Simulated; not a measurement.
# InLi2Au, r2SCAN: a self-consistent calculation at fixed positions

Program: an electronic-structure code (development build), plane waves with its own PAW datasets. The cell matches entry 1510190 of the Crystallography Open Database, at 0.972 times its volume per atom.

## Input

Lengths are in Å, energies in eV and positions fractional. Keys for the starting density, mixing and convergence are left out.

```yaml
crystal:
  lattice:
    - [0.0, 3.202874, 3.202874]
    - [3.202874, 0.0, 3.202874]
    - [3.202874, 3.202874, 0.0]
  atoms:
    - { symbol: In, position: [0.0, 0.0, 0.0] }
    - { symbol: Li, position: [0.25, 0.25, 0.25] }
    - { symbol: Au, position: [0.75, 0.75, 0.75] }
    - { symbol: Li, position: [0.5, 0.5, 0.5] }
kpoints:
  mp_grid: { grid: [5, 5, 5], shift: [0.0, 0.0, 0.0] }
magnetization:
  spin_polarized: false
scf:
  occupations: { method: fermi_dirac, width: 0.0103 }
  lower_state_search: "off"
hamiltonian:
  pseudopotentials: { kind: paw }
  xc: r2scan
basis:
  ecutwfc: 500
```

## Result

- Free energy: -19187.6005 eV per cell, -4796.9001 eV per atom (its zero depends on the PAW datasets)
- Energy extrapolated to zero smearing: -19187.5989 eV per cell
- Valence electrons: 38
- k-points at the start of the run: 10
- Spin: not polarised

Electrons near each atom are the smooth valence density's integral over a sphere (radii in Å: In 1.40, Li 1.40, Au 1.40). The spheres may overlap, only waves up to 11 Å⁻¹ are summed, and the values aren't ionic charges.

| Atom | Electrons |
|---|---|
| In 1 | 11.60 |
| Li 2 | 2.75 |
| Au 3 | 17.96 |
| Li 4 | 2.79 |

Long-wave Fourier components of the smooth valence density, as its integral over the cell times exp(-iG·r), in electrons:

| h k l | d, Å | Re | Im |
|---|---|---|---|
| 0 0 1 | 3.698 | 6.79 | 11.7 |
| 0 1 0 | 3.698 | 6.79 | 11.7 |
| 1 0 0 | 3.698 | 6.79 | 11.7 |
| 1 1 1 | 3.698 | 6.79 | -11.7 |
| 0 1 1 | 3.203 | -4.38 | 0.00 |
| 1 0 1 | 3.203 | -4.38 | 0.00 |
| 1 1 0 | 3.203 | -4.38 | 0.00 |
| 0 1 -1 | 2.265 | 17.2 | 0.00 |
| 1 0 -1 | 2.265 | 17.2 | 0.00 |
| 1 1 2 | 2.265 | 17.2 | 0.00 |
| 1 2 1 | 2.265 | 17.2 | 0.00 |
| 1 -1 0 | 2.265 | 17.2 | 0.00 |
| 2 1 1 | 2.265 | 17.2 | 0.00 |
| 0 1 2 | 1.931 | 3.04 | -5.12 |

This state isn't known to be the ground state.
